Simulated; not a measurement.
# Sn6NiGd2, r2SCAN: a self-consistent calculation at fixed positions

Program: an electronic-structure code (development build), plane waves with its own PAW datasets. The cell is a known structure type with other elements put in, at an estimated volume. It was generated, and needn't be a real material.

## Input

Lengths are in Å, energies in eV and positions fractional. Keys for the starting density, mixing and convergence are left out.

```yaml
crystal:
  lattice:
    - [4.38670627, 0.0, 0.0]
    - [2.19335314, -11.36096771, 0.0]
    - [0.0, 0.0, -4.45300197]
  atoms:
    - { symbol: Sn, position: [0.7018, 0.5964, 0.5] }
    - { symbol: Sn, position: [0.2982, 0.4036, 0.5] }
    - { symbol: Sn, position: [0.0709, 0.8582, 0.5] }
    - { symbol: Sn, position: [0.9291, 0.1418, 0.5] }
    - { symbol: Sn, position: [0.4291, 0.1418, 0.0] }
    - { symbol: Sn, position: [0.5709, 0.8582, 0.0] }
    - { symbol: Ni, position: [0.5, 0.0, 0.5] }
    - { symbol: Gd, position: [0.1781, 0.6438, 0.0] }
    - { symbol: Gd, position: [0.8219, 0.3562, 0.0] }
kpoints:
  mp_grid: { grid: [4, 2, 4], shift: [0.5, 0.0, 0.0] }
magnetization:
  spin_polarized: true
scf:
  occupations: { method: cold, width: 0.0767 }
hamiltonian:
  pseudopotentials: { kind: paw }
  xc: r2scan
basis:
  ecutwfc: 500
```

## Result

- Free energy: -60773.8023 eV per cell, -6752.6447 eV per atom (its zero depends on the PAW datasets)
- Energy extrapolated to zero smearing: -60773.8010 eV per cell
- Valence electrons: 138
- k-points at the start of the run: 12
- Spin: collinear
- Total spin moment of the cell: about 14.3 μB

Electrons near each atom are the smooth valence density's integral over a sphere (radii in Å: Sn 1.40, Ni 1.38, Gd 1.40). The spheres may overlap, only waves up to 11 Å⁻¹ are summed, and the values aren't ionic charges. The spin moments are the program's own, from other spheres that don't overlap.

| Atom | Electrons | Spin moment, μB |
|---|---|---|
| Sn 1 | 12.33 | -0.04 |
| Sn 2 | 12.33 | -0.04 |
| Sn 3 | 12.25 | -0.01 |
| Sn 4 | 12.25 | -0.01 |
| Sn 5 | 12.24 | -0.02 |
| Sn 6 | 12.24 | -0.02 |
| Ni 7 | 17.69 | -0.08 |
| Gd 8 | 15.69 | 7.13 |
| Gd 9 | 15.69 | 7.13 |

Long-wave Fourier components of the smooth valence density, as its integral over the cell times exp(-iG·r), in electrons:

| h k l | d, Å | Re | Im |
|---|---|---|---|
| 0 1 0 | 11.361 | 8.01 | 0.00 |
| 0 2 0 | 5.681 | 7.94 | 0.00 |
| 0 0 1 | 4.453 | -10.0 | 0.00 |
| 1 0 0 | 4.307 | -10.3 | 0.00 |
| 1 1 0 | 4.307 | -10.3 | 0.00 |
| 0 1 1 | 4.146 | -14.7 | 0.00 |
| 0 1 -1 | 4.146 | -14.7 | 0.00 |
| 1 2 0 | 3.796 | -23.7 | 0.00 |
| 1 -1 0 | 3.796 | -23.7 | 0.00 |
| 0 3 0 | 3.787 | 7.58 | 0.00 |
| 0 2 1 | 3.505 | -26.6 | 0.00 |
| 0 2 -1 | 3.505 | -26.6 | 0.00 |
| 1 -2 0 | 3.156 | -14.5 | 0.00 |
| 1 3 0 | 3.156 | -14.4 | 0.00 |

This state isn't known to be the ground state.
